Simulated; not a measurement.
# Ge2Zn2P4, a composed functional: a self-consistent calculation at fixed positions

Program: an electronic-structure code (development build), plane waves with its own PAW datasets. The cell is strained, with displaced atoms. It was generated, and needn't be a real material.

## Input

Lengths are in Å, energies in eV and positions fractional. Keys for the starting density, mixing and convergence are left out.

```yaml
crystal:
  lattice:
    - [-0.139277, 5.508706, 0.110354]
    - [5.543212, -0.139277, -0.043169]
    - [2.744504, 2.575977, -5.446727]
  atoms:
    - { symbol: Ge, position: [0.504419, 0.496816, 0.000101] }
    - { symbol: Ge, position: [0.247316, 0.745656, 0.50399] }
    - { symbol: Zn, position: [0.009267, 0.002663, 0.996011] }
    - { symbol: Zn, position: [0.745172, 0.247633, 0.500438] }
    - { symbol: P, position: [0.369467, 0.385646, 0.751422] }
    - { symbol: P, position: [0.613438, 0.118855, 0.24838] }
    - { symbol: P, position: [0.868248, 0.859905, 0.756271] }
    - { symbol: P, position: [0.142345, 0.632878, 0.241823] }
kpoints:
  mp_grid: { grid: [4, 4, 4], shift: [0.0, 0.5, 0.5] }
magnetization:
  spin_polarized: false
scf:
  occupations: { method: fermi_dirac }
  lower_state_search: "off"
hamiltonian:
  pseudopotentials: { kind: paw }
  xc: { exchange: b88, correlation: none }
basis:
  ecutwfc: 420
```

## Result

- Free energy: -18075.4708 eV per cell, -2259.4339 eV per atom (its zero depends on the PAW datasets)
- Energy extrapolated to zero smearing: -18075.4707 eV per cell
- Valence electrons: 72
- k-points at the start of the run: 32
- Spin: not polarised

Electrons near each atom are the smooth valence density's integral over a sphere (radii in Å: Ge 1.40, Zn 1.40, P 1.39). The spheres may overlap, only waves up to 11 Å⁻¹ are summed, and the values aren't ionic charges.

| Atom | Electrons |
|---|---|
| Ge 1 | 13.20 |
| Ge 2 | 13.18 |
| Zn 3 | 11.46 |
| Zn 4 | 11.36 |
| P 5 | 4.67 |
| P 6 | 4.64 |
| P 7 | 4.62 |
| P 8 | 4.62 |

Long-wave Fourier components of the smooth valence density, as its integral over the cell times exp(-iG·r), in electrons:

| h k l | d, Å | Re | Im |
|---|---|---|---|
| 0 0 1 | 5.477 | 0.40 | 0.58 |
| 1 0 0 | 4.995 | -2.13 | -2.23 |
| 0 1 1 | 4.970 | -1.84 | -2.10 |
| 0 1 0 | 4.914 | -1.88 | 1.72 |
| 1 0 1 | 4.840 | -1.43 | 1.90 |
| 1 -1 0 | 4.004 | -0.04 | -0.75 |
| 1 1 1 | 3.808 | -0.03 | -1.28 |
| 1 -1 -1 | 3.293 | 38.0 | -9.52 |
| 1 -1 1 | 3.174 | 37.2 | 7.32 |
| 1 1 0 | 3.153 | 37.0 | 8.12 |
| 1 1 2 | 3.101 | 37.0 | -7.78 |
| 1 0 -1 | 3.099 | -1.00 | 0.46 |
| 0 1 2 | 3.068 | -0.72 | 1.14 |
| 0 1 -1 | 3.029 | -0.71 | -1.27 |

This state isn't known to be the ground state.
